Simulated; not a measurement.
# EuAg4In8, PBE: a self-consistent calculation at fixed positions

Program: an electronic-structure code (development build), plane waves with its own PAW datasets. The cell is disordered. It was generated, and needn't be a real material.

## Input

Lengths are in Å, energies in eV and positions fractional. Keys for the starting density, mixing and convergence are left out.

```yaml
crystal:
  lattice:
    - [6.7725, -0.654832, 0.650139]
    - [0.676586, 7.374567, -0.117897]
    - [-0.732608, 0.820648, 5.390374]
  atoms:
    - { symbol: Eu, position: [0.526357, 0.12111, 0.971624] }
    - { symbol: Ag, position: [0.188604, 0.54685, 0.476338] }
    - { symbol: Ag, position: [0.573365, 0.510111, 0.486789] }
    - { symbol: Ag, position: [0.817945, 0.237847, 0.381332] }
    - { symbol: Ag, position: [0.381408, 0.823793, 0.294277] }
    - { symbol: In, position: [0.651809, 0.499652, 0.028518] }
    - { symbol: In, position: [0.228469, 0.88571, 0.718957] }
    - { symbol: In, position: [0.085215, 0.067752, 0.133611] }
    - { symbol: In, position: [0.009267, 0.697336, 0.061916] }
    - { symbol: In, position: [0.324607, 0.210909, 0.469728] }
    - { symbol: In, position: [0.265835, 0.444572, 0.968022] }
    - { symbol: In, position: [0.912118, 0.45547, 0.735958] }
    - { symbol: In, position: [0.846386, 0.953504, 0.739168] }
kpoints:
  mp_grid: { grid: [3, 3, 4], shift: [0.0, 0.0, 0.0] }
magnetization:
  spin_polarized: false
scf:
  occupations: { method: fermi_dirac }
  lower_state_search: "off"
hamiltonian:
  pseudopotentials: { kind: paw }
  xc: pbe
basis:
  ecutwfc: 420
```

## Result

- Free energy: -83898.6653 eV per cell, -6453.7435 eV per atom (its zero depends on the PAW datasets)
- Energy extrapolated to zero smearing: -83898.1940 eV per cell
- Valence electrons: 197
- k-points at the start of the run: 19
- Spin: not polarised

Electrons near each atom are the smooth valence density's integral over a sphere (radii in Å: Eu 1.40, Ag 1.40, In 1.40). The spheres may overlap, only waves up to 11 Å⁻¹ are summed, and the values aren't ionic charges.

| Atom | Electrons |
|---|---|
| Eu 1 | 14.94 |
| Ag 2 | 18.44 |
| Ag 3 | 18.26 |
| Ag 4 | 18.19 |
| Ag 5 | 18.23 |
| In 6 | 11.78 |
| In 7 | 11.73 |
| In 8 | 11.67 |
| In 9 | 11.82 |
| In 10 | 11.68 |
| In 11 | 11.75 |
| In 12 | 11.87 |
| In 13 | 11.67 |

Long-wave Fourier components of the smooth valence density, as its integral over the cell times exp(-iG·r), in electrons:

| h k l | d, Å | Re | Im |
|---|---|---|---|
| 0 1 0 | 7.352 | -18.4 | -7.33 |
| 1 0 0 | 6.825 | -3.11 | -16.6 |
| 0 0 1 | 5.454 | -12.2 | -10.5 |
| 1 1 0 | 5.002 | 24.7 | -1.68 |
| 1 -1 0 | 5.002 | -18.5 | -9.34 |
| 0 1 1 | 4.657 | 15.3 | 3.27 |
| 1 0 -1 | 4.374 | 13.6 | -5.72 |
| 1 0 1 | 4.155 | -2.74 | 16.7 |
| 0 1 -1 | 4.147 | 18.5 | 5.17 |
| 1 -1 -1 | 3.930 | -2.60 | -26.5 |
| 1 1 1 | 3.769 | -35.1 | -1.39 |
| 0 2 0 | 3.676 | 26.6 | -3.98 |
| 1 1 -1 | 3.609 | 0.55 | 26.9 |
| 1 -1 1 | 3.483 | 13.5 | -11.4 |

This state isn't known to be the ground state.
